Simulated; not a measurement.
# Cu2La2S2O2, r2SCAN: a self-consistent calculation at fixed positions

Program: an electronic-structure code (development build), plane waves with its own PAW datasets. The cell is a known structure type with other elements put in, then strained and with its atoms displaced. It was generated, and needn't be a real material.

## Input

Lengths are in Å, energies in eV and positions fractional. Keys for the starting density, mixing and convergence are left out.

```yaml
crystal:
  lattice:
    - [4.025572, 0.010818, 0.056409]
    - [0.010818, 4.102349, 0.032454]
    - [0.122017, 0.070201, 8.755011]
  atoms:
    - { symbol: Cu, position: [0.234456, 0.759353, 0.49372] }
    - { symbol: Cu, position: [0.729445, 0.267076, 0.513118] }
    - { symbol: La, position: [0.260628, 0.221271, 0.146546] }
    - { symbol: La, position: [0.749337, 0.748546, 0.858146] }
    - { symbol: S, position: [0.235505, 0.26684, 0.683095] }
    - { symbol: S, position: [0.746187, 0.753855, 0.333031] }
    - { symbol: O, position: [0.275012, 0.773947, 0.990454] }
    - { symbol: O, position: [0.727718, 0.252982, 0.00419] }
kpoints:
  mp_grid: { grid: [5, 5, 2], shift: [0.0, 0.5, 0.5] }
magnetization:
  spin_polarized: false
scf:
  occupations: { method: cold, width: 0.0189 }
  lower_state_search: "off"
hamiltonian:
  pseudopotentials: { kind: paw }
  xc: r2scan
basis:
  ecutwfc: 500
```

## Result

- Free energy: -28752.9101 eV per cell, -3594.1138 eV per atom (its zero depends on the PAW datasets)
- Energy extrapolated to zero smearing: -28752.9101 eV per cell
- Valence electrons: 84
- k-points at the start of the run: 25
- Spin: not polarised

Electrons near each atom are the smooth valence density's integral over a sphere (radii in Å: Cu 1.40, La 1.40, S 1.32, O 0.95). The spheres may overlap, only waves up to 11 Å⁻¹ are summed, and the values aren't ionic charges.

| Atom | Electrons |
|---|---|
| Cu 1 | 18.33 |
| Cu 2 | 18.32 |
| La 3 | 8.26 |
| La 4 | 8.28 |
| S 5 | 5.35 |
| S 6 | 5.37 |
| O 7 | 5.76 |
| O 8 | 5.75 |

Long-wave Fourier components of the smooth valence density, as the integral over the cell of the density times exp(-iG·r), in electrons:

| h k l | d, Å | Re | Im |
|---|---|---|---|
| 0 0 1 | 8.752 | -18.0 | 1.08 |
| 0 0 2 | 4.376 | 35.7 | -0.45 |
| 0 1 0 | 4.102 | 0.63 | 0.12 |
| 1 0 0 | 4.024 | -2.23 | -0.01 |
| 0 1 1 | 3.737 | 1.45 | -1.70 |
| 1 0 1 | 3.696 | -4.99 | 0.33 |
| 0 1 -1 | 3.692 | 2.74 | 1.06 |
| 1 0 -1 | 3.618 | 2.22 | -0.43 |
| 0 1 2 | 3.017 | -16.6 | 0.71 |
| 1 0 2 | 3.004 | -9.62 | 0.86 |
| 0 1 -2 | 2.969 | 16.0 | 0.79 |
| 1 0 -2 | 2.922 | 5.37 | 0.07 |
| 0 0 3 | 2.917 | -21.5 | 1.82 |
| 1 1 0 | 2.880 | 25.0 | -0.38 |

This state isn't known to be the ground state.
